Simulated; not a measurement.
# Fe2Li2As2, r2SCAN: a self-consistent calculation at fixed positions

Program: an electronic-structure code (development build), plane waves with its own PAW datasets. The cell matches entry 9008326 of the Crystallography Open Database, at 1.033 times its volume per atom.

## Input

Lengths are in Å, energies in eV and positions fractional. Keys for the starting density, mixing and convergence are left out.

```yaml
crystal:
  lattice:
    - [3.81694, 0.0, 0.0]
    - [0.0, 3.81694, 0.0]
    - [0.0, 0.0, 6.417837]
  atoms:
    - { symbol: Fe, position: [0.0, 0.0, 0.0] }
    - { symbol: Fe, position: [0.5, 0.5, 0.0] }
    - { symbol: Li, position: [0.5, 0.0, 0.76] }
    - { symbol: Li, position: [0.0, 0.5, 0.24] }
    - { symbol: As, position: [0.5, 0.0, 0.24] }
    - { symbol: As, position: [0.0, 0.5, 0.76] }
kpoints:
  mp_grid: { grid: [5, 5, 3], shift: [0.5, 0.5, 0.0] }
magnetization:
  spin_polarized: false
scf:
  occupations: { method: methfessel_paxton, width: 0.0439 }
  lower_state_search: "off"
hamiltonian:
  pseudopotentials: { kind: paw }
  xc: r2scan
basis:
  ecutwfc: 500
```

## Result

- Free energy: -19111.7753 eV per cell, -3185.2959 eV per atom (its zero depends on the PAW datasets)
- Energy extrapolated to zero smearing: -19111.7746 eV per cell
- Valence electrons: 68
- k-points at the start of the run: 12
- Spin: not polarised

Electrons near each atom are the smooth valence density's integral over a sphere (radii in Å: Fe 1.40, Li 1.40, As 1.40). The spheres may overlap, only waves up to 11 Å⁻¹ are summed, and the values aren't ionic charges.

| Atom | Electrons |
|---|---|
| Fe 1 | 15.98 |
| Fe 2 | 15.98 |
| Li 3 | 3.08 |
| Li 4 | 3.08 |
| As 5 | 14.24 |
| As 6 | 14.24 |

Long-wave Fourier components of the smooth valence density, as its integral over the cell times exp(-iG·r), in electrons:

| h k l | d, Å | Re | Im |
|---|---|---|---|
| 0 0 1 | 6.418 | 31.6 | 0.00 |
| 0 1 1 | 3.281 | 0.00 | -17.4 |
| 0 1 -1 | 3.281 | 0.00 | 17.4 |
| 1 0 1 | 3.281 | 0.00 | 17.4 |
| 1 0 -1 | 3.281 | 0.00 | -17.4 |
| 0 0 2 | 3.209 | -0.83 | 0.00 |
| 1 1 0 | 2.699 | -0.67 | 0.00 |
| 1 -1 0 | 2.699 | -0.67 | 0.00 |
| 1 1 1 | 2.488 | 18.9 | 0.00 |
| 1 1 -1 | 2.488 | 18.9 | 0.00 |
| 1 -1 1 | 2.488 | 18.9 | 0.00 |
| 1 -1 -1 | 2.488 | 18.9 | 0.00 |
| 0 1 2 | 2.456 | 0.00 | -1.63 |
| 0 1 -2 | 2.456 | 0.00 | 1.63 |

This state isn't known to be the ground state.
